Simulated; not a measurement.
# O6Cr2, r2SCAN: a self-consistent calculation at fixed positions

Program: an electronic-structure code (development build), plane waves with its own PAW datasets. The cell is strained, with displaced atoms. It was generated, and needn't be a real material.

## Input

Lengths are in Å, energies in eV and positions fractional. Keys for the starting density, mixing and convergence are left out.

```yaml
crystal:
  lattice:
    - [2.37838373, 4.3657116, 0.04320395]
    - [2.41171634, -4.38436649, -0.00131586]
    - [-0.05023246, -0.02987931, -5.74849731]
  atoms:
    - { symbol: O, position: [0.11319485, 0.45116448, 0.74523863], spin: 0.0 }
    - { symbol: O, position: [0.48675839, 0.1601759, 0.2566837], spin: 0.0 }
    - { symbol: Cr, position: [0.90259845, 0.09530511, 0.75163263], spin: 3.0 }
    - { symbol: Cr, position: [0.12301619, 0.90815737, 0.25199157], spin: 3.0 }
    - { symbol: O, position: [0.89431872, 0.89230963, 0.00170837], spin: 0.0 }
    - { symbol: O, position: [0.87651693, 0.88986127, 0.51748514], spin: 0.0 }
    - { symbol: O, position: [0.64540154, 0.19223925, 0.74992479], spin: 0.0 }
    - { symbol: O, position: [0.1764197, 0.64895975, 0.24987902], spin: 0.0 }
kpoints:
  mp_grid: { grid: [4, 4, 3], shift: [0.5, 0.0, 0.5] }
magnetization:
  spin_polarized: true
scf:
  occupations: { method: fermi_dirac, width: 0.0165 }
hamiltonian:
  pseudopotentials: { kind: paw }
  xc: r2scan
basis:
  ecutwfc: 500
```

## Result

- Free energy: -10170.9604 eV per cell, -1271.3700 eV per atom (its zero depends on the PAW datasets)
- Energy extrapolated to zero smearing: -10170.9604 eV per cell
- Valence electrons: 64
- k-points at the start of the run: 24
- Spin: collinear, with every site's spin moment under 0.01 μB

Electrons near each atom are the smooth valence density's integral over a sphere (radii in Å: O 0.95, Cr 1.40). The spheres may overlap, only waves up to 11 Å⁻¹ are summed, and the values aren't ionic charges.

| Atom | Electrons |
|---|---|
| O 1 | 5.82 |
| O 2 | 5.71 |
| Cr 3 | 17.24 |
| Cr 4 | 16.79 |
| O 5 | 5.75 |
| O 6 | 5.76 |
| O 7 | 5.68 |
| O 8 | 5.90 |

Long-wave Fourier components of the smooth valence density, as the integral over the cell of the density times exp(-iG·r), in electrons:

| h k l | d, Å | Re | Im |
|---|---|---|---|
| 0 0 1 | 5.748 | -0.39 | 0.68 |
| 1 -1 0 | 4.375 | 1.46 | -0.87 |
| 0 1 0 | 4.215 | 22.7 | -0.24 |
| 1 0 0 | 4.187 | 22.2 | 1.26 |
| 1 -1 -1 | 3.499 | 25.4 | -1.82 |
| 1 -1 1 | 3.464 | -24.8 | 1.36 |
| 1 0 -1 | 3.418 | 18.6 | -4.81 |
| 0 1 -1 | 3.416 | -16.2 | 2.41 |
| 0 1 1 | 3.382 | 16.3 | -2.29 |
| 1 0 1 | 3.352 | -17.5 | 4.50 |
| 0 0 2 | 2.874 | -26.3 | -0.59 |
| 1 -2 0 | 2.500 | 6.56 | -12.5 |
| 2 -1 0 | 2.482 | 3.36 | 14.8 |
| 1 -1 -2 | 2.413 | 13.4 | 2.05 |

This state isn't known to be the ground state.
